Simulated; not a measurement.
# Sn8Fe4, a composed functional: a self-consistent calculation at fixed positions

Program: an electronic-structure code (development build), plane waves with its own PAW datasets. The cell is a slab in vacuum. It was generated, and needn't be a real material.

## Input

Lengths are in Å, energies in eV and positions fractional. Keys for the starting density, mixing and convergence are left out.

```yaml
crystal:
  lattice:
    - [5.198539, 0.0, 0.0]
    - [2.394274, 4.947037, 0.0]
    - [0.0, 0.0, 24.56198418]
  atoms:
    - { symbol: Sn, position: [0.603308, 0.482174, 0.34606325] }
    - { symbol: Sn, position: [0.046817, 0.462642, 0.52902152] }
    - { symbol: Sn, position: [0.756235, 0.14168, 0.47961564] }
    - { symbol: Sn, position: [0.226172, 0.148978, 0.65393675] }
    - { symbol: Sn, position: [0.080138, 0.514025, 0.41408952] }
    - { symbol: Sn, position: [0.57783, 0.439802, 0.59673269] }
    - { symbol: Sn, position: [0.424648, 0.755954, 0.45077616] }
    - { symbol: Sn, position: [0.909693, 0.787003, 0.6418535] }
    - { symbol: Fe, position: [0.11686, 0.96671, 0.39184325] }
    - { symbol: Fe, position: [0.581054, 0.938484, 0.56455988] }
    - { symbol: Fe, position: [0.585883, 0.005069, 0.38318805] }
    - { symbol: Fe, position: [0.061754, 0.976506, 0.55830304] }
kpoints:
  mp_grid: { grid: [4, 4, 1], shift: [0.0, 0.5, 0.0] }
magnetization:
  spin_polarized: false
scf:
  occupations: { method: fermi_dirac, width: 0.0176 }
  lower_state_search: "off"
hamiltonian:
  pseudopotentials: { kind: paw }
  xc: { exchange: r2scan, correlation: pbesol }
efield:
  axis: 3
  dipole_correction: true
  amplitude: -0.074
basis:
  ecutwfc: 500
```

## Result

- Free energy: -66329.7950 eV per cell, -5527.4829 eV per atom (its zero depends on the PAW datasets)
- Energy extrapolated to zero smearing: -66329.7872 eV per cell
- Valence electrons: 176
- k-points at the start of the run: 8
- Spin: not polarised

Electrons near each atom are the smooth valence density's integral over a sphere (radii in Å: Sn 1.40, Fe 1.40). The spheres may overlap, only waves up to 11 Å⁻¹ are summed, and the values aren't ionic charges.

| Atom | Electrons |
|---|---|
| Sn 1 | 12.14 |
| Sn 2 | 12.30 |
| Sn 3 | 12.39 |
| Sn 4 | 12.15 |
| Sn 5 | 12.34 |
| Sn 6 | 12.20 |
| Sn 7 | 12.72 |
| Sn 8 | 12.31 |
| Fe 9 | 16.03 |
| Fe 10 | 15.76 |
| Fe 11 | 15.53 |
| Fe 12 | 15.84 |

Long-wave Fourier components of the smooth valence density, as the integral over the cell of the density times exp(-iG·r), in electrons:

| h k l | d, Å | Re | Im |
|---|---|---|---|
| 0 0 1 | 24.562 | -142 | -0.56 |
| 0 0 2 | 12.281 | 62.4 | 1.57 |
| 0 0 3 | 8.187 | 13.3 | -1.09 |
| 0 0 4 | 6.141 | -48.1 | -3.86 |
| 0 1 0 | 4.947 | 28.1 | 7.26 |
| 0 0 5 | 4.912 | 40.6 | 13.4 |
| 0 1 1 | 4.850 | -21.6 | -1.38 |
| 0 1 -1 | 4.850 | -26.0 | -12.0 |
| 1 0 0 | 4.679 | 2.44 | 3.54 |
| 1 0 1 | 4.597 | -0.93 | 7.95 |
| 1 0 -1 | 4.597 | -6.17 | -14.4 |
| 0 1 2 | 4.589 | 9.19 | 0.05 |
| 0 1 -2 | 4.589 | 16.3 | 8.61 |
| 1 1 0 | 4.522 | 2.26 | -1.82 |

This state isn't known to be the ground state. Spin polarisation was switched off, and a magnetic state may lie much lower.
